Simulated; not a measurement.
# YGe2Al2, r2SCAN: a self-consistent calculation at fixed positions

Program: an electronic-structure code (development build), plane waves with its own PAW datasets. The cell is a known structure type with other elements put in, at an estimated volume. It was generated, and needn't be a real material.

## Input

Lengths are in Å, energies in eV and positions fractional. Keys for the starting density, mixing and convergence are left out.

```yaml
crystal:
  lattice:
    - [2.044058, 3.540412, 0.0]
    - [-2.044058, 3.540412, 0.0]
    - [0.0, 0.0, 7.101333]
  atoms:
    - { symbol: "Y", position: [0.0, 0.0, 0.0] }
    - { symbol: Ge, position: [0.33333, 0.33334, 0.2684] }
    - { symbol: Ge, position: [0.66667, 0.66666, 0.7316] }
    - { symbol: Al, position: [0.33333, 0.33334, 0.6383] }
    - { symbol: Al, position: [0.66667, 0.66666, 0.3617] }
kpoints:
  mp_grid: { grid: [5, 5, 3], shift: [0.0, 0.0, 0.5] }
magnetization:
  spin_polarized: false
scf:
  occupations: { method: fermi_dirac }
  lower_state_search: "off"
hamiltonian:
  pseudopotentials: { kind: paw }
  xc: r2scan
basis:
  ecutwfc: 500
```

## Result

- Free energy: -13548.6487 eV per cell, -2709.7297 eV per atom (its zero depends on the PAW datasets)
- Energy extrapolated to zero smearing: -13548.6200 eV per cell
- Valence electrons: 45
- k-points at the start of the run: 12
- Spin: not polarised

Electrons near each atom are the smooth valence density's integral over a sphere (radii in Å: Y 1.40, Ge 1.40, Al 1.40). The spheres may overlap, only waves up to 11 Å⁻¹ are summed, and the values aren't ionic charges.

| Atom | Electrons |
|---|---|
| Y 1 | 8.81 |
| Ge 2 | 13.33 |
| Ge 3 | 13.33 |
| Al 4 | 2.22 |
| Al 5 | 2.22 |

Long-wave Fourier components of the smooth valence density, as its integral over the cell times exp(-iG·r), in electrons:

| h k l | d, Å | Re | Im |
|---|---|---|---|
| 0 0 1 | 7.101 | 3.44 | 0.00 |
| 0 0 2 | 3.551 | -14.9 | 0.00 |
| 0 1 0 | 3.540 | -5.34 | 0.00 |
| 1 0 0 | 3.540 | -5.34 | 0.00 |
| 1 1 0 | 3.540 | -5.34 | 0.00 |
| 0 1 1 | 3.168 | -9.46 | 0.00 |
| 0 1 -1 | 3.168 | 23.6 | 0.00 |
| 1 0 1 | 3.168 | -9.46 | 0.00 |
| 1 0 -1 | 3.168 | 23.6 | 0.00 |
| 1 1 1 | 3.168 | 23.6 | 0.00 |
| 1 1 -1 | 3.168 | -9.46 | 0.00 |
| 0 1 2 | 2.507 | 15.8 | 0.00 |
| 0 1 -2 | 2.507 | 9.33 | 0.00 |
| 1 0 2 | 2.507 | 15.8 | 0.00 |

This state isn't known to be the ground state.
